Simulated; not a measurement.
# N4NbTl3, LDA with spin-orbit coupling: a self-consistent calculation at fixed positions

Program: an electronic-structure code (development build), plane waves with its own PAW datasets. The cell is a known structure type with other elements put in, then strained and with its atoms displaced. It was generated, and needn't be a real material.

## Input

Lengths are in Å, energies in eV and positions fractional. Keys for the starting density, mixing and convergence are left out.

```yaml
crystal:
  lattice:
    - [-3.397849, 3.306739, 3.363219]
    - [3.476186, -3.234763, 3.369581]
    - [3.557528, 3.394442, -3.291243]
  atoms:
    - { symbol: "N", position: [0.33328, 0.331916, 0.322621] }
    - { symbol: "N", position: [0.686615, 0.99047, 0.008089] }
    - { symbol: "N", position: [0.012588, 0.013725, 0.686887] }
    - { symbol: "N", position: [0.00339, 0.685294, 0.011857] }
    - { symbol: Nb, position: [0.008873, 0.002363, 0.003893] }
    - { symbol: Tl, position: [0.004678, 0.505578, 0.501873] }
    - { symbol: Tl, position: [0.48108, 0.999608, 0.490743] }
    - { symbol: Tl, position: [0.46895, 0.5046, 0.001334] }
kpoints:
  mp_grid: { grid: [4, 4, 4], shift: [0.5, 0.0, 0.5] }
magnetization:
  noncollinear: true
  spin_orbit: true
scf:
  occupations: { method: fermi_dirac }
hamiltonian:
  pseudopotentials: { kind: paw_fr }
  xc: lda
total_charge: -1
basis:
  ecutwfc: 420
```

## Result

- Free energy: -39466.2479 eV per cell, -4933.2810 eV per atom (its zero depends on the PAW datasets)
- Energy extrapolated to zero smearing: -39466.1172 eV per cell
- Valence electrons: 73
- k-points at the start of the run: 32
- Spin: spinor wavefunctions, with every site's spin moment under 0.01 μB

Electrons near each atom are the smooth valence density's integral over a sphere (radii in Å: N 1.02, Nb 1.40, Tl 1.40). The spheres may overlap, only waves up to 11 Å⁻¹ are summed, and the values aren't ionic charges.

| Atom | Electrons |
|---|---|
| N 1 | 4.62 |
| N 2 | 4.70 |
| N 3 | 4.66 |
| N 4 | 4.72 |
| Nb 5 | 12.67 |
| Tl 6 | 11.21 |
| Tl 7 | 11.21 |
| Tl 8 | 11.21 |

Long-wave Fourier components of the smooth valence density, as its integral over the cell times exp(-iG·r), in electrons:

| h k l | d, Å | Re | Im |
|---|---|---|---|
| 0 0 1 | 4.963 | 5.06 | -1.22 |
| 0 1 0 | 4.915 | 4.78 | 0.63 |
| 1 0 -1 | 4.808 | 4.90 | -1.52 |
| 1 0 0 | 4.796 | 5.00 | -4.07 |
| 1 -1 0 | 4.739 | 5.14 | 0.73 |
| 0 1 -1 | 4.698 | 4.55 | 0.85 |
| 1 -1 -1 | 3.513 | 25.7 | 2.15 |
| 1 1 -1 | 3.365 | 23.0 | 1.44 |
| 1 -1 1 | 3.347 | 24.2 | 2.81 |
| 0 1 1 | 2.902 | -0.72 | 8.32 |
| 1 0 -2 | 2.837 | -1.59 | 7.26 |
| 1 0 1 | 2.830 | -0.74 | 8.11 |
| 1 1 0 | 2.826 | -1.20 | 8.37 |
| 1 -2 0 | 2.791 | -1.25 | 6.30 |

This state isn't known to be the ground state.
